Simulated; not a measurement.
# SmCu5, r2SCAN +U: a self-consistent calculation at fixed positions

Program: an electronic-structure code (development build), plane waves with its own PAW datasets. The cell is a known structure type with other elements put in, at an estimated volume. It was generated, and needn't be a real material.

## Input

Lengths are in Å, energies in eV and positions fractional. Keys for the starting density, mixing and convergence are left out.

```yaml
crystal:
  lattice:
    - [5.05873949, 0.0, 0.0]
    - [-2.52936975, 4.38100028, 0.0]
    - [0.0, 0.0, 4.23261473]
  atoms:
    - { symbol: Sm, position: [0.0, 0.0, 0.0] }
    - { symbol: Cu, position: [0.3333, 0.6667, 0.0] }
    - { symbol: Cu, position: [0.6666, 0.3333, 0.0] }
    - { symbol: Cu, position: [0.5, 0.0, 0.5] }
    - { symbol: Cu, position: [0.5, 0.5, 0.5] }
    - { symbol: Cu, position: [0.0, 0.5, 0.5] }
kpoints:
  mp_grid: { grid: [4, 4, 4], shift: [0.0, 0.0, 0.0] }
magnetization:
  spin_polarized: true
scf:
  occupations: { method: methfessel_paxton, width: 0.0641 }
hamiltonian:
  pseudopotentials: { kind: paw }
  xc: r2scan
  hubbard:
    projectors: all-electron-ortho-atomic
    sites:
      - { species: Cu, l: d, u_eff: 3.04 }
      - { species: Sm, l: f, u_eff: 3.63 }
basis:
  ecutwfc: 500
```

## Result

- Free energy: -41413.0550 eV per cell, -6902.1758 eV per atom (its zero depends on the PAW datasets)
- Energy extrapolated to zero smearing: -41413.0551 eV per cell
- Valence electrons: 111
- k-points at the start of the run: 36 (the crystal's symmetry wasn't imposed)
- Spin: collinear
- Total spin moment of the cell: about 6.3 μB

Electrons near each atom are the smooth valence density's integral over a sphere (radii in Å: Sm 1.40, Cu 1.40). The spheres may overlap, only waves up to 11 Å⁻¹ are summed, and the values aren't ionic charges. The spin moments are the program's own, from other spheres that don't overlap.

| Atom | Electrons | Spin moment, μB |
|---|---|---|
| Sm 1 | 13.83 | 5.81 |
| Cu 2 | 18.70 | 0.01 |
| Cu 3 | 18.70 | 0.01 |
| Cu 4 | 18.74 | 0.03 |
| Cu 5 | 18.75 | 0.03 |
| Cu 6 | 18.74 | 0.02 |

Long-wave Fourier components of the smooth valence density, as its integral over the cell times exp(-iG·r), in electrons:

| h k l | d, Å | Re | Im |
|---|---|---|---|
| 0 1 0 | 4.381 | -21.7 | 0.00 |
| 1 -1 0 | 4.381 | -21.7 | -0.01 |
| 1 0 0 | 4.381 | -21.7 | -0.01 |
| 0 0 1 | 4.233 | -5.04 | 0.00 |
| 0 1 1 | 3.044 | 8.95 | 0.00 |
| 0 1 -1 | 3.044 | 8.95 | 0.00 |
| 1 -1 1 | 3.044 | 8.94 | 0.00 |
| 1 -1 -1 | 3.044 | 8.94 | 0.00 |
| 1 0 1 | 3.044 | 8.94 | 0.00 |
| 1 0 -1 | 3.044 | 8.94 | 0.00 |
| 1 -2 0 | 2.529 | 20.8 | 0.01 |
| 1 1 0 | 2.529 | 20.8 | 0.01 |
| 2 -1 0 | 2.529 | 20.8 | 0.02 |
| 0 2 0 | 2.191 | 30.5 | 0.00 |

This state isn't known to be the ground state. An open f shell has many self-consistent states, and a run often ends in a higher one.
